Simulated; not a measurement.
# Pd3LuB, PBEsol with spin-orbit coupling: a self-consistent calculation at fixed positions

Program: an electronic-structure code (development build), plane waves with its own PAW datasets. The cell is strained, with displaced atoms. It was generated, and needn't be a real material.

## Input

Lengths are in Å, energies in eV and positions fractional. Keys for the starting density, mixing and convergence are left out.

```yaml
crystal:
  lattice:
    - [4.035705, 0.005542, -0.016013]
    - [0.005542, 4.021419, -0.017134]
    - [-0.016013, -0.017134, 4.061036]
  atoms:
    - { symbol: Pd, position: [0.995691, 0.516383, 0.505229] }
    - { symbol: Pd, position: [0.52051, 0.974415, 0.47879] }
    - { symbol: Pd, position: [0.488928, 0.484764, 0.006385] }
    - { symbol: Lu, position: [0.01131, 0.010809, 0.003994] }
    - { symbol: B, position: [0.488968, 0.510213, 0.469237] }
kpoints:
  mp_grid: { grid: [5, 5, 5], shift: [0.5, 0.0, 0.5] }
magnetization:
  noncollinear: true
  spin_orbit: true
scf:
  occupations: { method: fermi_dirac }
hamiltonian:
  pseudopotentials: { kind: paw_fr }
  xc: pbesol
basis:
  ecutwfc: 420
```

## Result

- Free energy: -35508.8481 eV per cell, -7101.7696 eV per atom (its zero depends on the PAW datasets)
- Energy extrapolated to zero smearing: -35508.8084 eV per cell
- Valence electrons: 82
- k-points at the start of the run: 63
- Spin: spinor wavefunctions, with every site's spin moment under 0.01 μB

Electrons near each atom are the smooth valence density's integral over a sphere (radii in Å: Pd 1.40, Lu 1.40, B 1.15). The spheres may overlap, only waves up to 11 Å⁻¹ are summed, and the values aren't ionic charges.

| Atom | Electrons |
|---|---|
| Pd 1 | 17.87 |
| Pd 2 | 17.92 |
| Pd 3 | 17.90 |
| Lu 4 | 23.10 |
| B 5 | 3.93 |

Long-wave Fourier components of the smooth valence density, as its integral over the cell times exp(-iG·r), in electrons:

| h k l | d, Å | Re | Im |
|---|---|---|---|
| 0 0 1 | 4.061 | 4.07 | -2.87 |
| 1 0 0 | 4.036 | 4.03 | -0.35 |
| 0 1 0 | 4.021 | 3.84 | 1.13 |
| 1 0 -1 | 2.874 | 6.44 | -5.78 |
| 0 1 -1 | 2.869 | 6.79 | -3.71 |
| 1 1 0 | 2.852 | 6.47 | 0.03 |
| 1 0 1 | 2.851 | 6.62 | -1.45 |
| 0 1 1 | 2.845 | 7.05 | -6.76 |
| 1 -1 0 | 2.845 | 7.29 | 1.59 |
| 1 1 -1 | 2.347 | 40.7 | -0.88 |
| 1 -1 1 | 2.330 | 40.6 | -1.87 |
| 1 -1 -1 | 2.329 | 39.7 | -1.76 |
| 1 1 1 | 2.321 | 40.1 | -0.88 |
| 0 0 2 | 2.030 | 35.4 | 0.46 |

This state isn't known to be the ground state.
